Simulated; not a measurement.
# Ru4SnCdNi2, PBE: a self-consistent calculation at fixed positions

Program: an electronic-structure code (development build), plane waves with its own PAW datasets. The cell is a known structure type with other elements put in, then strained and with its atoms displaced. It was generated, and needn't be a real material.

## Input

Lengths are in Å, energies in eV and positions fractional. Keys for the starting density, mixing and convergence are left out.

```yaml
crystal:
  lattice:
    - [-0.003723, 5.263186, 0.011982]
    - [5.274387, -0.003723, 0.004021]
    - [2.631402, 2.618019, -5.166972]
  atoms:
    - { symbol: Ru, position: [0.383638, 0.353622, 0.751933] }
    - { symbol: Ru, position: [0.599408, 0.161627, 0.269422] }
    - { symbol: Ru, position: [0.855831, 0.850204, 0.736319] }
    - { symbol: Ru, position: [0.150149, 0.643934, 0.244999] }
    - { symbol: Sn, position: [0.455418, 0.484722, 0.010446] }
    - { symbol: Cd, position: [0.982594, 0.9554, 0.999019] }
    - { symbol: Ni, position: [0.803332, 0.24976, 0.495966] }
    - { symbol: Ni, position: [0.249036, 0.740573, 0.530826] }
kpoints:
  mp_grid: { grid: [4, 4, 4], shift: [0.5, 0.5, 0.0] }
magnetization:
  spin_polarized: false
scf:
  occupations: { method: fermi_dirac }
  lower_state_search: "off"
hamiltonian:
  pseudopotentials: { kind: paw }
  xc: pbe
basis:
  ecutwfc: 420
```

## Result

- Free energy: -49455.4329 eV per cell, -6181.9291 eV per atom (its zero depends on the PAW datasets)
- Energy extrapolated to zero smearing: -49455.1934 eV per cell
- Valence electrons: 134
- k-points at the start of the run: 32
- Spin: not polarised

Electrons near each atom are the smooth valence density's integral over a sphere (radii in Å: Ru 1.40, Sn 1.40, Cd 1.40, Ni 1.38). The spheres may overlap, only waves up to 11 Å⁻¹ are summed, and the values aren't ionic charges.

| Atom | Electrons |
|---|---|
| Ru 1 | 15.45 |
| Ru 2 | 15.31 |
| Ru 3 | 15.65 |
| Ru 4 | 15.73 |
| Sn 5 | 13.72 |
| Cd 6 | 19.47 |
| Ni 7 | 18.24 |
| Ni 8 | 18.14 |

Long-wave Fourier components of the smooth valence density, as its integral over the cell times exp(-iG·r), in electrons:

| h k l | d, Å | Re | Im |
|---|---|---|---|
| 0 0 1 | 5.175 | -5.70 | 2.10 |
| 0 1 0 | 4.702 | 2.84 | 2.88 |
| 1 0 0 | 4.700 | 6.88 | -3.46 |
| 0 1 1 | 4.696 | -0.12 | 6.13 |
| 1 0 1 | 4.683 | 0.31 | -1.00 |
| 1 -1 0 | 3.728 | -3.63 | -1.58 |
| 1 1 1 | 3.723 | -5.35 | 5.49 |
| 1 1 0 | 3.028 | 46.5 | 42.7 |
| 1 -1 -1 | 3.028 | 48.6 | -40.7 |
| 1 -1 1 | 3.022 | 46.5 | 29.6 |
| 1 1 2 | 3.016 | 45.9 | -38.0 |
| 1 0 -1 | 2.891 | 2.01 | -3.21 |
| 0 1 -1 | 2.889 | 7.70 | 2.41 |
| 0 1 2 | 2.885 | 14.7 | 4.18 |

This state isn't known to be the ground state.
